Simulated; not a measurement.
# Rh3CeB, PBE: a self-consistent calculation at fixed positions

Program: an electronic-structure code (development build), plane waves with its own PAW datasets. The cell matches entry 1511032 of the Crystallography Open Database, at 1.045 times its volume per atom.

## Input

Lengths are in Å, energies in eV and positions fractional. Keys for the starting density, mixing and convergence are left out.

```yaml
crystal:
  lattice:
    - [4.23817797, 0.0, 0.0]
    - [0.0, 4.23817797, 0.0]
    - [0.0, 0.0, 4.23817797]
  atoms:
    - { symbol: Rh, position: [0.0, 0.5, 0.5], spin: 1.0 }
    - { symbol: Rh, position: [0.5, 0.0, 0.5], spin: -1.0 }
    - { symbol: Rh, position: [0.5, 0.5, 0.0], spin: 1.0 }
    - { symbol: Ce, position: [0.0, 0.0, 0.0], spin: -1.0 }
    - { symbol: B, position: [0.5, 0.5, 0.5] }
kpoints:
  mp_grid: { grid: [4, 4, 4], shift: [0.0, 0.0, 0.0] }
magnetization:
  spin_polarized: true
scf:
  occupations: { method: fermi_dirac }
hamiltonian:
  pseudopotentials: { kind: paw }
  xc: pbe
basis:
  ecutwfc: 420
```

## Result

- Free energy: -25944.0230 eV per cell, -5188.8046 eV per atom (its zero depends on the PAW datasets)
- Energy extrapolated to zero smearing: -25943.9382 eV per cell
- Valence electrons: 66
- k-points at the start of the run: 18
- Spin: collinear
- Total spin moment of the cell: about -0.2 μB

Electrons near each atom are the smooth valence density's integral over a sphere (radii in Å: Rh 1.40, Ce 1.40, B 1.15). The spheres may overlap, only waves up to 11 Å⁻¹ are summed, and the values aren't ionic charges. The spin moments are the program's own, from other spheres that don't overlap.

| Atom | Electrons | Spin moment, μB |
|---|---|---|
| Rh 1 | 16.46 | 0.01 |
| Rh 2 | 16.46 | 0.01 |
| Rh 3 | 16.46 | 0.01 |
| Ce 4 | 9.43 | -0.20 |
| B 5 | 3.30 | 0.00 |

Long-wave Fourier components of the smooth valence density, as its integral over the cell times exp(-iG·r), in electrons:

| h k l | d, Å | Re | Im |
|---|---|---|---|
| 0 0 1 | 4.238 | -8.17 | 0.00 |
| 0 1 0 | 4.238 | -8.17 | 0.00 |
| 1 0 0 | 4.238 | -8.17 | 0.00 |
| 0 1 1 | 2.997 | -4.87 | 0.00 |
| 0 1 -1 | 2.997 | -4.87 | 0.00 |
| 1 0 1 | 2.997 | -4.87 | 0.00 |
| 1 0 -1 | 2.997 | -4.87 | 0.00 |
| 1 1 0 | 2.997 | -4.87 | 0.00 |
| 1 -1 0 | 2.997 | -4.87 | 0.00 |
| 1 1 1 | 2.447 | 28.2 | 0.00 |
| 1 1 -1 | 2.447 | 28.2 | 0.00 |
| 1 -1 1 | 2.447 | 28.2 | 0.00 |
| 1 -1 -1 | 2.447 | 28.2 | 0.00 |
| 0 0 2 | 2.119 | 24.2 | 0.00 |

This state isn't known to be the ground state. An open f shell has many self-consistent states, and a run often ends in a higher one.
